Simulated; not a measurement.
# ErO6Bi2ClRhF6, PBE: a self-consistent calculation at fixed positions

Program: an electronic-structure code (development build), plane waves with its own PAW datasets. The cell is a stack of two films. It was generated, and needn't be a real material.

## Input

Lengths are in Å, energies in eV and positions fractional. Keys for the starting density, mixing and convergence are left out.

```yaml
crystal:
  lattice:
    - [4.298417, 0.002788, 0.007046]
    - [0.017153, 4.250308, -0.002642]
    - [0.021481, -0.008181, 12.970872]
  atoms:
    - { symbol: Er, position: [0.89305, 0.741689, 0.105965] }
    - { symbol: O, position: [0.392621, 0.737666, 0.032389] }
    - { symbol: O, position: [0.904075, 0.24562, 0.035431] }
    - { symbol: O, position: [0.385902, 0.753069, 0.188009] }
    - { symbol: O, position: [0.894373, 0.243798, 0.184452] }
    - { symbol: Bi, position: [0.386563, 0.241831, 0.473945] }
    - { symbol: Bi, position: [0.397572, 0.260825, 0.252725] }
    - { symbol: Cl, position: [0.88156, 0.745195, 0.367893] }
    - { symbol: Rh, position: [0.17684, 0.49425, 0.920649] }
    - { symbol: F, position: [0.709114, 0.432019, 0.572339] }
    - { symbol: F, position: [0.446863, 0.349818, 0.814288] }
    - { symbol: O, position: [0.6448, 0.936504, 0.724361] }
    - { symbol: O, position: [0.509832, 0.836523, 0.659846] }
    - { symbol: F, position: [0.015489, 0.660383, 0.770866] }
    - { symbol: F, position: [0.127388, 0.131582, 0.610314] }
    - { symbol: F, position: [0.384959, 0.77728, 0.941464] }
    - { symbol: F, position: [0.971929, 0.183793, 0.890509] }
kpoints:
  mp_grid: { grid: [4, 4, 2], shift: [0.5, 0.5, 0.5] }
magnetization:
  spin_polarized: false
scf:
  occupations: { method: fermi_dirac }
  lower_state_search: "off"
hamiltonian:
  pseudopotentials: { kind: paw }
  xc: pbe
basis:
  ecutwfc: 420
```

## Result

- Free energy: -52589.0294 eV per cell, -3093.4723 eV per atom (its zero depends on the PAW datasets)
- Energy extrapolated to zero smearing: -52588.6076 eV per cell
- Valence electrons: 154
- k-points at the start of the run: 16
- Spin: not polarised

Electrons near each atom are the smooth valence density's integral over a sphere (radii in Å: Er 1.40, O 0.95, Bi 1.40, Cl 1.28, Rh 1.40, F 0.96). The spheres may overlap, only waves up to 11 Å⁻¹ are summed, and the values aren't ionic charges.

| Atom | Electrons |
|---|---|
| Er 1 | 20.17 |
| O 2 | 6.34 |
| O 3 | 5.52 |
| O 4 | 5.66 |
| O 5 | 5.60 |
| Bi 6 | 12.76 |
| Bi 7 | 12.75 |
| Cl 8 | 6.17 |
| Rh 9 | 19.09 |
| F 10 | 6.67 |
| F 11 | 6.68 |
| O 12 | 6.18 |
| O 13 | 6.22 |
| F 14 | 6.56 |
| F 15 | 6.63 |
| F 16 | 7.76 |
| F 17 | 6.93 |

Long-wave Fourier components of the smooth valence density, as its integral over the cell times exp(-iG·r), in electrons:

| h k l | d, Å | Re | Im |
|---|---|---|---|
| 0 0 1 | 12.971 | 28.2 | -1.92 |
| 0 0 2 | 6.485 | 6.55 | -9.84 |
| 0 0 3 | 4.324 | -11.9 | 7.95 |
| 1 0 0 | 4.298 | 4.21 | -10.8 |
| 0 1 0 | 4.250 | -12.1 | 0.47 |
| 1 0 1 | 4.084 | 27.8 | -4.94 |
| 1 0 -1 | 4.076 | 15.0 | -2.98 |
| 0 1 -1 | 4.040 | -13.9 | 25.6 |
| 0 1 1 | 4.037 | -9.47 | 19.6 |
| 1 0 2 | 3.588 | 29.8 | -10.5 |
| 1 0 -2 | 3.577 | -15.4 | -0.09 |
| 0 1 -2 | 3.557 | -23.2 | 12.1 |
| 0 1 2 | 3.553 | 9.29 | -13.3 |
| 0 0 4 | 3.243 | -7.21 | 6.71 |

This state isn't known to be the ground state.
